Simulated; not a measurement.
# Lu2Tl6, a composed functional: a self-consistent calculation at fixed positions

Program: an electronic-structure code (development build), plane waves with its own PAW datasets. The cell is strained, with displaced atoms. It was generated, and needn't be a real material.

## Input

Lengths are in Å, energies in eV and positions fractional. Keys for the starting density, mixing and convergence are left out.

```yaml
crystal:
  lattice:
    - [9.336131, -0.119681, -0.069291]
    - [-0.05984, 4.703631, -0.015309]
    - [-0.034645, -0.015309, 4.675827]
  atoms:
    - { symbol: Lu, position: [0.009337, 0.00706, 0.97157] }
    - { symbol: Lu, position: [0.491427, 0.008625, 0.980852] }
    - { symbol: Tl, position: [0.000557, 0.451171, 0.497395] }
    - { symbol: Tl, position: [0.504897, 0.513746, 0.496508] }
    - { symbol: Tl, position: [0.234861, 0.960837, 0.504908] }
    - { symbol: Tl, position: [0.748272, 0.018304, 0.537032] }
    - { symbol: Tl, position: [0.247687, 0.481795, 0.01064] }
    - { symbol: Tl, position: [0.751548, 0.48898, 0.008516] }
kpoints:
  mp_grid: { grid: [2, 4, 4], shift: [0.5, 0.5, 0.0] }
magnetization:
  spin_polarized: false
scf:
  occupations: { method: fermi_dirac, width: 0.0732 }
  lower_state_search: "off"
hamiltonian:
  pseudopotentials: { kind: paw }
  xc: { exchange: { rpbe: 0.81, rpw86: 0.19 }, correlation: lyp }
basis:
  ecutwfc: 420
```

## Result

- Free energy: -98229.6872 eV per cell, -12278.7109 eV per atom (its zero depends on the PAW datasets)
- Energy extrapolated to zero smearing: -98229.6643 eV per cell
- Valence electrons: 128
- k-points at the start of the run: 16
- Spin: not polarised

Electrons near each atom are the smooth valence density's integral over a sphere (radii in Å: Lu 1.40, Tl 1.40). The spheres may overlap, only waves up to 11 Å⁻¹ are summed, and the values aren't ionic charges.

| Atom | Electrons |
|---|---|
| Lu 1 | 22.85 |
| Lu 2 | 22.79 |
| Tl 3 | 11.41 |
| Tl 4 | 11.37 |
| Tl 5 | 11.41 |
| Tl 6 | 11.40 |
| Tl 7 | 11.41 |
| Tl 8 | 11.38 |

Long-wave Fourier components of the smooth valence density, as its integral over the cell times exp(-iG·r), in electrons:

| h k l | d, Å | Re | Im |
|---|---|---|---|
| 1 0 0 | 9.333 | 1.31 | -2.30 |
| 0 1 0 | 4.702 | 22.3 | -4.72 |
| 0 0 1 | 4.675 | 21.9 | 7.23 |
| 2 0 0 | 4.667 | 22.0 | -3.02 |
| 1 -1 0 | 4.243 | -1.77 | 0.89 |
| 1 0 -1 | 4.205 | 0.89 | -3.49 |
| 1 1 0 | 4.157 | 3.62 | -5.45 |
| 1 0 1 | 4.155 | -2.31 | -1.08 |
| 2 -1 0 | 3.356 | 21.0 | 1.85 |
| 2 0 -1 | 3.328 | 19.6 | -2.12 |
| 0 1 -1 | 3.327 | 20.2 | -11.2 |
| 0 1 1 | 3.304 | 20.7 | 6.03 |
| 2 0 1 | 3.278 | 19.9 | 5.86 |
| 2 1 0 | 3.271 | 21.5 | -4.13 |

This state isn't known to be the ground state.
